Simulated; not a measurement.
# LuFe2O4, PBE +U: a self-consistent calculation at fixed positions

Program: an electronic-structure code (development build), plane waves with its own PAW datasets. The cell is strained, with displaced atoms. It was generated, and needn't be a real material.

## Input

Lengths are in Å, energies in eV and positions fractional. Keys for the starting density, mixing and convergence are left out.

```yaml
crystal:
  lattice:
    - [3.441376, 0.066842, 0.03519]
    - [-1.662801, 3.054361, 0.00335]
    - [0.047596, -1.999284, 8.663905]
  atoms:
    - { symbol: Lu, position: [0.032771, 0.007702, 0.993138] }
    - { symbol: Fe, position: [0.267454, 0.425303, 0.643311] }
    - { symbol: Fe, position: [0.845802, 0.56157, 0.340444] }
    - { symbol: O, position: [0.098713, 0.247536, 0.389426] }
    - { symbol: O, position: [0.854583, 0.761352, 0.643346] }
    - { symbol: O, position: [0.28255, 0.571211, 0.868298] }
    - { symbol: O, position: [0.722637, 0.416548, 0.118234] }
kpoints:
  mp_grid: { grid: [6, 6, 2], shift: [0.0, 0.5, 0.0] }
magnetization:
  spin_polarized: true
scf:
  occupations: { method: fermi_dirac }
hamiltonian:
  pseudopotentials: { kind: paw }
  xc: pbe
  hubbard:
    projectors: all-electron-ortho-atomic
    sites: [{ species: Fe, l: d, u: 7.11, j: 0.57 }]
basis:
  ecutwfc: 420
```

## Result

- Free energy: -25961.7686 eV per cell, -3708.8241 eV per atom (its zero depends on the PAW datasets)
- Energy extrapolated to zero smearing: -25961.7671 eV per cell
- Valence electrons: 81
- k-points at the start of the run: 36
- Spin: collinear
- Total spin moment of the cell: about 1.0 μB

Electrons near each atom are the smooth valence density's integral over a sphere (radii in Å: Lu 1.40, Fe 1.40, O 0.95). The spheres may overlap, only waves up to 11 Å⁻¹ are summed, and the values aren't ionic charges. The spin moments are the program's own, from other spheres that don't overlap.

| Atom | Electrons | Spin moment, μB |
|---|---|---|
| Lu 1 | 22.99 | 0.00 |
| Fe 2 | 15.57 | 3.76 |
| Fe 3 | 15.80 | -3.12 |
| O 4 | 5.73 | 0.01 |
| O 5 | 5.72 | 0.24 |
| O 6 | 5.74 | 0.12 |
| O 7 | 5.74 | -0.01 |

Long-wave Fourier components of the smooth valence density, as its integral over the cell times exp(-iG·r), in electrons:

| h k l | d, Å | Re | Im |
|---|---|---|---|
| 0 0 1 | 8.676 | 6.15 | 1.20 |
| 0 0 2 | 4.338 | 11.5 | 1.18 |
| 0 1 -1 | 3.060 | 25.2 | -1.38 |
| 1 0 0 | 3.042 | 27.0 | -4.26 |
| 0 1 0 | 3.011 | -11.0 | -1.91 |
| 1 0 -1 | 2.957 | -10.0 | 4.30 |
| 1 -1 0 | 2.934 | 24.2 | -3.14 |
| 0 0 3 | 2.892 | 37.4 | 2.49 |
| 1 -1 1 | 2.890 | -10.1 | 5.03 |
| 1 0 1 | 2.790 | 25.7 | -7.20 |
| 0 1 -2 | 2.774 | 26.6 | -4.68 |
| 1 -1 -1 | 2.681 | 24.9 | -12.1 |
| 0 1 1 | 2.670 | 19.9 | 1.83 |
| 1 0 -2 | 2.607 | 17.0 | -13.4 |

This state isn't known to be the ground state.
